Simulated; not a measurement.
# GeNbRh, LDA: a self-consistent calculation at fixed positions

Program: an electronic-structure code (development build), plane waves with its own PAW datasets. The cell is a known structure type with other elements put in, at an estimated volume. It was generated, and needn't be a real material.

## Input

Lengths are in Å, energies in eV and positions fractional. Keys for the starting density, mixing and convergence are left out.

```yaml
crystal:
  lattice:
    - [0.0, 2.878038, 2.878038]
    - [2.878038, 0.0, 2.878038]
    - [2.878038, 2.878038, 0.0]
  atoms:
    - { symbol: Ge, position: [0.25, 0.25, 0.25] }
    - { symbol: Nb, position: [0.0, 0.0, 0.0] }
    - { symbol: Rh, position: [0.5, 0.5, 0.5] }
kpoints:
  mp_grid: { grid: [5, 5, 5], shift: [0.0, 0.0, 0.0] }
magnetization:
  spin_polarized: false
scf:
  occupations: { method: cold, width: 0.0282 }
  lower_state_search: "off"
hamiltonian:
  pseudopotentials: { kind: paw }
  xc: lda
basis:
  ecutwfc: 420
```

## Result

- Free energy: -14937.0495 eV per cell, -4979.0165 eV per atom (its zero depends on the PAW datasets)
- Energy extrapolated to zero smearing: -14937.0487 eV per cell
- Valence electrons: 44
- k-points at the start of the run: 10
- Spin: not polarised

Electrons near each atom are the smooth valence density's integral over a sphere (radii in Å: Ge 1.40, Nb 1.40, Rh 1.40). The spheres may overlap, only waves up to 11 Å⁻¹ are summed, and the values aren't ionic charges.

| Atom | Electrons |
|---|---|
| Ge 1 | 13.91 |
| Nb 2 | 11.51 |
| Rh 3 | 16.53 |

Long-wave Fourier components of the smooth valence density, as the integral over the cell of the density times exp(-iG·r), in electrons:

| h k l | d, Å | Re | Im |
|---|---|---|---|
| 0 0 1 | 3.323 | -4.09 | -10.2 |
| 0 1 0 | 3.323 | -4.09 | -10.2 |
| 1 0 0 | 3.323 | -4.09 | -10.2 |
| 1 1 1 | 3.323 | -4.09 | 10.2 |
| 0 1 1 | 2.878 | 7.26 | 0.00 |
| 1 0 1 | 2.878 | 7.26 | 0.00 |
| 1 1 0 | 2.878 | 7.26 | 0.00 |
| 0 1 -1 | 2.035 | 18.0 | 0.00 |
| 1 0 -1 | 2.035 | 18.0 | 0.00 |
| 1 1 2 | 2.035 | 18.0 | 0.00 |
| 1 2 1 | 2.035 | 18.0 | 0.00 |
| 1 -1 0 | 2.035 | 18.0 | 0.00 |
| 2 1 1 | 2.035 | 18.0 | 0.00 |
| 1 1 -1 | 1.736 | -2.42 | -6.38 |

This state isn't known to be the ground state.
